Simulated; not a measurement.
# Ca4Bi, PBEsol with spin-orbit coupling: a self-consistent calculation at fixed positions

Program: an electronic-structure code (development build), plane waves with its own PAW datasets. The cell is a crystal's, with a point defect. It was generated, and needn't be a real material.

## Input

Lengths are in Å, energies in eV and positions fractional. Keys for the starting density, mixing and convergence are left out.

```yaml
crystal:
  lattice:
    - [0.115029, 4.702428, -0.145246]
    - [4.789663, 0.115029, 0.077387]
    - [2.316755, 2.663218, -8.045299]
  atoms:
    - { symbol: Ca, position: [0.53841, 0.036426, 0.970874] }
    - { symbol: Ca, position: [0.058943, 0.451764, 0.986271] }
    - { symbol: Ca, position: [0.346424, 0.331966, 0.326019] }
    - { symbol: Ca, position: [0.734017, 0.684726, 0.665124] }
    - { symbol: Bi, position: [0.141738, 0.133396, 0.678016] }
kpoints:
  mp_grid: { grid: [4, 4, 3], shift: [0.0, 0.5, 0.5] }
magnetization:
  noncollinear: true
  spin_orbit: true
scf:
  occupations: { method: cold, width: 0.0204 }
hamiltonian:
  pseudopotentials: { kind: paw_fr }
  xc: pbesol
basis:
  ecutwfc: 420
```

## Result

- Free energy: -19458.2999 eV per cell, -3891.6600 eV per atom (its zero depends on the PAW datasets)
- Energy extrapolated to zero smearing: -19458.2997 eV per cell
- Valence electrons: 55
- k-points at the start of the run: 24
- Spin: spinor wavefunctions, with every site's spin moment under 0.01 μB

Electrons near each atom are the smooth valence density's integral over a sphere (radii in Å: Ca 1.40, Bi 1.40). The spheres may overlap, only waves up to 11 Å⁻¹ are summed, and the values aren't ionic charges.

| Atom | Electrons |
|---|---|
| Ca 1 | 8.51 |
| Ca 2 | 8.48 |
| Ca 3 | 8.40 |
| Ca 4 | 8.45 |
| Bi 5 | 13.13 |

Long-wave Fourier components of the smooth valence density, as its integral over the cell times exp(-iG·r), in electrons:

| h k l | d, Å | Re | Im |
|---|---|---|---|
| 0 0 1 | 7.996 | 3.20 | 14.4 |
| 0 1 0 | 4.628 | 1.06 | -11.9 |
| 1 0 1 | 4.581 | -5.00 | 10.7 |
| 0 1 1 | 4.539 | -3.64 | 7.35 |
| 1 0 0 | 4.426 | 1.74 | -8.08 |
| 0 0 2 | 3.998 | -0.55 | -4.85 |
| 1 0 2 | 3.639 | 2.38 | -4.77 |
| 0 1 -1 | 3.624 | 2.96 | -7.45 |
| 0 1 2 | 3.499 | 3.60 | -2.74 |
| 1 1 1 | 3.436 | 8.29 | 0.99 |
| 1 0 -1 | 3.415 | 2.60 | -5.41 |
| 1 -1 0 | 3.268 | 9.88 | 0.94 |
| 1 1 2 | 3.182 | -20.1 | 6.89 |
| 1 1 0 | 3.133 | -19.6 | -2.82 |

This state isn't known to be the ground state.
